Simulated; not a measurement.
# Hg2ReSe4, LDA: a self-consistent calculation at fixed positions

Program: an electronic-structure code (development build), plane waves with its own PAW datasets. The cell is a known structure type with other elements put in, then strained and with its atoms displaced. It was generated, and needn't be a real material.

## Input

Lengths are in Å, energies in eV and positions fractional. Keys for the starting density, mixing and convergence are left out.

```yaml
crystal:
  lattice:
    - [0.175156, 5.818266, -0.043723]
    - [5.528889, 0.175156, -0.046207]
    - [2.897826, 3.040052, -5.807052]
  atoms:
    - { symbol: Hg, position: [0.262723, 0.770527, 0.471991] }
    - { symbol: Re, position: [0.749126, 0.228165, 0.511578] }
    - { symbol: Se, position: [0.886622, 0.279276, 0.780747] }
    - { symbol: Se, position: [0.74178, 0.677437, 0.206888] }
    - { symbol: Se, position: [0.362624, 0.944234, 0.75904] }
    - { symbol: Se, position: [0.060866, 0.084307, 0.241938] }
    - { symbol: Hg, position: [0.523748, 0.515883, 0.983302] }
kpoints:
  mp_grid: { grid: [4, 4, 3], shift: [0.5, 0.0, 0.5] }
magnetization:
  spin_polarized: false
scf:
  occupations: { method: gaussian, width: 0.1013 }
  lower_state_search: "off"
hamiltonian:
  pseudopotentials: { kind: paw }
  xc: lda
basis:
  ecutwfc: 420
```

## Result

- Free energy: -59184.1521 eV per cell, -8454.8789 eV per atom (its zero depends on the PAW datasets)
- Energy extrapolated to zero smearing: -59184.1402 eV per cell
- Valence electrons: 119
- k-points at the start of the run: 24
- Spin: not polarised

Electrons near each atom are the smooth valence density's integral over a sphere (radii in Å: Hg 1.40, Re 1.40, Se 1.40). The spheres may overlap, only waves up to 11 Å⁻¹ are summed, and the values aren't ionic charges.

| Atom | Electrons |
|---|---|
| Hg 1 | 18.57 |
| Re 2 | 13.66 |
| Se 3 | 14.96 |
| Se 4 | 14.90 |
| Se 5 | 15.13 |
| Se 6 | 15.08 |
| Hg 7 | 18.58 |

Long-wave Fourier components of the smooth valence density, as its integral over the cell times exp(-iG·r), in electrons:

| h k l | d, Å | Re | Im |
|---|---|---|---|
| 0 0 1 | 5.761 | -4.26 | -0.07 |
| 1 0 1 | 5.217 | -7.51 | -0.73 |
| 1 0 0 | 5.158 | -4.46 | 4.93 |
| 0 1 1 | 5.009 | -3.92 | 0.12 |
| 0 1 0 | 4.949 | 3.31 | 3.03 |
| 1 1 1 | 4.131 | -5.67 | -2.61 |
| 1 -1 0 | 3.884 | -6.90 | -1.51 |
| 1 1 2 | 3.392 | 37.8 | 42.0 |
| 1 1 0 | 3.323 | 33.9 | -40.3 |
| 1 0 2 | 3.225 | -15.4 | -7.00 |
| 1 -1 -1 | 3.223 | 40.0 | 35.5 |
| 1 -1 1 | 3.219 | 31.7 | -38.0 |
| 1 0 -1 | 3.183 | -15.0 | 19.8 |
| 0 1 2 | 3.176 | -21.6 | 8.07 |

This state isn't known to be the ground state.
